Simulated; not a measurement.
# B2Pr2Pd6, a composed functional: a self-consistent calculation at fixed positions

Program: an electronic-structure code (development build), plane waves with its own PAW datasets. The cell is strained, with displaced atoms. It was generated, and needn't be a real material.

## Input

Lengths are in Å, energies in eV and positions fractional. Keys for the starting density, mixing and convergence are left out.

```yaml
crystal:
  lattice:
    - [4.169303, -0.025328, -4.194606]
    - [-0.020419, 4.131907, 0.004909]
    - [4.180207, -0.01551, 4.20551]
  atoms:
    - { symbol: B, position: [0.993269, 0.496761, 0.495986] }
    - { symbol: B, position: [0.481522, 0.504805, 0.021671] }
    - { symbol: Pr, position: [0.001497, 0.007087, 0.98758] }
    - { symbol: Pr, position: [0.529555, 0.044678, 0.51123] }
    - { symbol: Pd, position: [0.230776, 0.487017, 0.739444] }
    - { symbol: Pd, position: [0.736898, 0.487148, 0.240233] }
    - { symbol: Pd, position: [0.017173, 0.006097, 0.493156] }
    - { symbol: Pd, position: [0.516745, 0.03035, 0.026429] }
    - { symbol: Pd, position: [0.223704, 0.515043, 0.243429] }
    - { symbol: Pd, position: [0.760229, 0.482453, 0.723004] }
kpoints:
  mp_grid: { grid: [3, 4, 3], shift: [0.5, 0.0, 0.5] }
magnetization:
  spin_polarized: false
scf:
  occupations: { method: gaussian, width: 0.0167 }
  lower_state_search: "off"
hamiltonian:
  pseudopotentials: { kind: paw }
  xc:
    exchange: { pbe: { weight: 1.0, kappa: 0.845, mu: 0.2179 } }
    correlation: lda
basis:
  ecutwfc: 420
```

## Result

- Free energy: -56465.5517 eV per cell, -5646.5552 eV per atom (its zero depends on the PAW datasets)
- Energy extrapolated to zero smearing: -56465.5482 eV per cell
- Valence electrons: 140
- k-points at the start of the run: 19
- Spin: not polarised

Electrons near each atom are the smooth valence density's integral over a sphere (radii in Å: B 1.15, Pr 1.40, Pd 1.40). The spheres may overlap, only waves up to 11 Å⁻¹ are summed, and the values aren't ionic charges.

| Atom | Electrons |
|---|---|
| B 1 | 3.70 |
| B 2 | 3.39 |
| Pr 3 | 10.67 |
| Pr 4 | 10.70 |
| Pd 5 | 17.73 |
| Pd 6 | 17.83 |
| Pd 7 | 17.79 |
| Pd 8 | 17.78 |
| Pd 9 | 17.80 |
| Pd 10 | 17.81 |

Long-wave Fourier components of the smooth valence density, as its integral over the cell times exp(-iG·r), in electrons:

| h k l | d, Å | Re | Im |
|---|---|---|---|
| 0 0 1 | 5.929 | -2.34 | -2.44 |
| 1 0 0 | 5.914 | 4.45 | 1.80 |
| 1 0 -1 | 4.200 | -16.6 | -3.58 |
| 1 0 1 | 4.175 | -16.0 | 3.39 |
| 0 1 0 | 4.132 | -16.6 | -8.38 |
| 1 -1 0 | 3.401 | -5.99 | -2.38 |
| 0 1 -1 | 3.398 | -0.77 | 1.21 |
| 0 1 1 | 3.381 | 3.92 | -1.17 |
| 1 1 0 | 3.373 | 0.32 | 4.43 |
| 0 0 2 | 2.965 | -9.28 | -10.8 |
| 2 0 0 | 2.957 | -9.07 | -13.5 |
| 1 -1 1 | 2.951 | -9.77 | 3.51 |
| 1 -1 -1 | 2.949 | -8.11 | -0.09 |
| 1 1 -1 | 2.942 | -9.63 | 5.01 |

This state isn't known to be the ground state.
